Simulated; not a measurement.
# K2In6Ga4S15Se, PBE: a self-consistent calculation at fixed positions

Program: an electronic-structure code (development build), plane waves with its own PAW datasets. The cell is a crystal's, with a point defect. It was generated, and needn't be a real material.

## Input

Lengths are in Å, energies in eV and positions fractional. Keys for the starting density, mixing and convergence are left out.

```yaml
crystal:
  lattice:
    - [3.956948, 6.84005, 0.05341]
    - [-3.859992, 6.784073, -0.020679]
    - [0.119328, 0.030437, 12.413769]
  atoms:
    - { symbol: K, position: [0.984036, 0.986525, 0.256106] }
    - { symbol: K, position: [0.987742, 0.972912, 0.758422] }
    - { symbol: In, position: [0.525691, 0.480464, 0.027097] }
    - { symbol: In, position: [0.492546, 0.490474, 0.492041] }
    - { symbol: In, position: [0.998932, 0.488545, 0.98318] }
    - { symbol: In, position: [0.998676, 0.471523, 0.479057] }
    - { symbol: In, position: [0.466723, 0.003871, 0.010607] }
    - { symbol: In, position: [0.517411, 0.990276, 0.481356] }
    - { symbol: Ga, position: [0.669706, 0.639222, 0.294139] }
    - { symbol: Ga, position: [0.63833, 0.691617, 0.790451] }
    - { symbol: Ga, position: [0.325381, 0.318341, 0.181267] }
    - { symbol: Ga, position: [0.301782, 0.331137, 0.692855] }
    - { symbol: S, position: [0.693302, 0.673095, 0.115239] }
    - { symbol: S, position: [0.678682, 0.684062, 0.608754] }
    - { symbol: S, position: [0.356718, 0.372034, 0.380812] }
    - { symbol: S, position: [0.347089, 0.298449, 0.862389] }
    - { symbol: S, position: [0.816701, 0.396157, 0.380912] }
    - { symbol: S, position: [0.796562, 0.362797, 0.878817] }
    - { symbol: S, position: [0.855512, 0.806084, 0.393036] }
    - { symbol: S, position: [0.817492, 0.812097, 0.880071] }
    - { symbol: S, position: [0.386263, 0.79843, 0.37208] }
    - { symbol: S, position: [0.322419, 0.85177, 0.877573] }
    - { symbol: S, position: [0.171189, 0.657276, 0.12173] }
    - { symbol: Se, position: [0.199475, 0.590435, 0.595486] }
    - { symbol: S, position: [0.619056, 0.227548, 0.111225] }
    - { symbol: S, position: [0.629637, 0.196339, 0.616291] }
    - { symbol: S, position: [0.179264, 0.176752, 0.129405] }
    - { symbol: S, position: [0.162193, 0.222652, 0.626292] }
kpoints:
  mp_grid: { grid: [3, 3, 2], shift: [0.0, 0.0, 0.5] }
magnetization:
  spin_polarized: false
scf:
  occupations: { method: methfessel_paxton, width: 0.0372 }
  lower_state_search: "off"
hamiltonian:
  pseudopotentials: { kind: paw }
  xc: pbe
basis:
  ecutwfc: 420
```

## Result

- Free energy: -70804.0767 eV per cell, -2528.7170 eV per atom (its zero depends on the PAW datasets)
- Energy extrapolated to zero smearing: -70804.0767 eV per cell
- Valence electrons: 254
- k-points at the start of the run: 9
- Spin: not polarised

Electrons near each atom are the smooth valence density's integral over a sphere (radii in Å: K 1.40, In 1.40, Ga 1.40, S 1.32, Se 1.40). The spheres may overlap, only waves up to 11 Å⁻¹ are summed, and the values aren't ionic charges.

| Atom | Electrons |
|---|---|
| K 1 | 7.94 |
| K 2 | 7.93 |
| In 3 | 11.77 |
| In 4 | 11.76 |
| In 5 | 11.33 |
| In 6 | 11.72 |
| In 7 | 11.39 |
| In 8 | 11.33 |
| Ga 9 | 12.72 |
| Ga 10 | 12.09 |
| Ga 11 | 12.48 |
| Ga 12 | 13.22 |
| S 13 | 5.39 |
| S 14 | 5.35 |
| S 15 | 5.47 |
| S 16 | 5.39 |
| S 17 | 5.83 |
| S 18 | 5.29 |
| S 19 | 5.36 |
| S 20 | 5.34 |
| S 21 | 5.45 |
| S 22 | 5.27 |
| S 23 | 5.28 |
| Se 24 | 15.46 |
| S 25 | 5.77 |
| S 26 | 5.33 |
| S 27 | 5.51 |
| S 28 | 5.72 |

Long-wave Fourier components of the smooth valence density, as its integral over the cell times exp(-iG·r), in electrons:

| h k l | d, Å | Re | Im |
|---|---|---|---|
| 0 0 1 | 12.412 | -9.00 | 0.73 |
| 1 0 0 | 6.821 | -32.0 | -9.39 |
| 1 1 0 | 6.811 | -36.4 | 7.57 |
| 0 1 0 | 6.738 | -47.7 | 1.50 |
| 0 0 2 | 6.206 | 23.0 | -8.06 |
| 1 0 1 | 6.026 | 4.54 | 10.1 |
| 1 1 1 | 5.983 | -8.08 | -15.6 |
| 1 1 -1 | 5.960 | 5.41 | -7.87 |
| 0 1 -1 | 5.957 | 14.4 | -6.75 |
| 1 0 -1 | 5.931 | -10.2 | 0.41 |
| 0 1 1 | 5.887 | 10.4 | -5.52 |
| 1 0 2 | 4.634 | -49.4 | 0.60 |
| 1 1 2 | 4.598 | 19.6 | 3.70 |
| 0 1 -2 | 4.597 | 3.26 | -13.2 |

This state isn't known to be the ground state.
